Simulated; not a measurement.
# NdH2, r2SCAN: a self-consistent calculation at fixed positions

Program: an electronic-structure code (development build), plane waves with its own PAW datasets. The cell is a known structure type with other elements put in, at an estimated volume. It was generated, and needn't be a real material.

## Input

Lengths are in Å, energies in eV and positions fractional. Keys for the starting density, mixing and convergence are left out.

```yaml
crystal:
  lattice:
    - [0.0, 2.656225, 2.656225]
    - [2.656225, 0.0, 2.656225]
    - [2.656225, 2.656225, 0.0]
  atoms:
    - { symbol: Nd, position: [0.0, 0.0, 0.0] }
    - { symbol: H, position: [0.25, 0.25, 0.25] }
    - { symbol: H, position: [0.75, 0.75, 0.75] }
kpoints:
  mp_grid: { grid: [6, 6, 6], shift: [0.0, 0.0, 0.0] }
magnetization:
  spin_polarized: false
scf:
  occupations: { method: fermi_dirac, width: 0.134 }
  lower_state_search: standard
hamiltonian:
  pseudopotentials: { kind: paw }
  xc: r2scan
basis:
  ecutwfc: 500
```

## Result

- Free energy: -7376.4656 eV per cell, -2458.8219 eV per atom (its zero depends on the PAW datasets)
- Energy extrapolated to zero smearing: -7376.1825 eV per cell
- Valence electrons: 16
- k-points at the start of the run: 112 (the crystal's symmetry wasn't imposed)
- Spin: not polarised

Electrons near each atom are the smooth valence density's integral over a sphere (radii in Å: Nd 1.40, H 0.66). The spheres may overlap, only waves up to 11 Å⁻¹ are summed, and the values aren't ionic charges.

| Atom | Electrons |
|---|---|
| Nd 1 | 11.53 |
| H 2 | 0.71 |
| H 3 | 0.71 |

Long-wave Fourier components of the smooth valence density, as its integral over the cell times exp(-iG·r), in electrons:

| h k l | d, Å | Re | Im |
|---|---|---|---|
| 0 0 1 | 3.067 | 6.69 | 0.00 |
| 0 1 0 | 3.067 | 6.69 | 0.00 |
| 1 0 0 | 3.067 | 6.69 | 0.00 |
| 1 1 1 | 3.067 | 6.69 | 0.00 |
| 0 1 1 | 2.656 | 4.13 | 0.00 |
| 1 0 1 | 2.656 | 4.13 | 0.00 |
| 1 1 0 | 2.656 | 4.13 | 0.00 |
| 0 1 -1 | 1.878 | 3.59 | 0.00 |
| 1 0 -1 | 1.878 | 3.59 | 0.00 |
| 1 1 2 | 1.878 | 3.59 | 0.00 |
| 1 -1 0 | 1.878 | 3.59 | 0.00 |
| 1 2 1 | 1.878 | 3.59 | 0.00 |
| 2 1 1 | 1.878 | 3.59 | 0.00 |
| 0 1 2 | 1.602 | 1.45 | 0.00 |

This state isn't known to be the ground state.
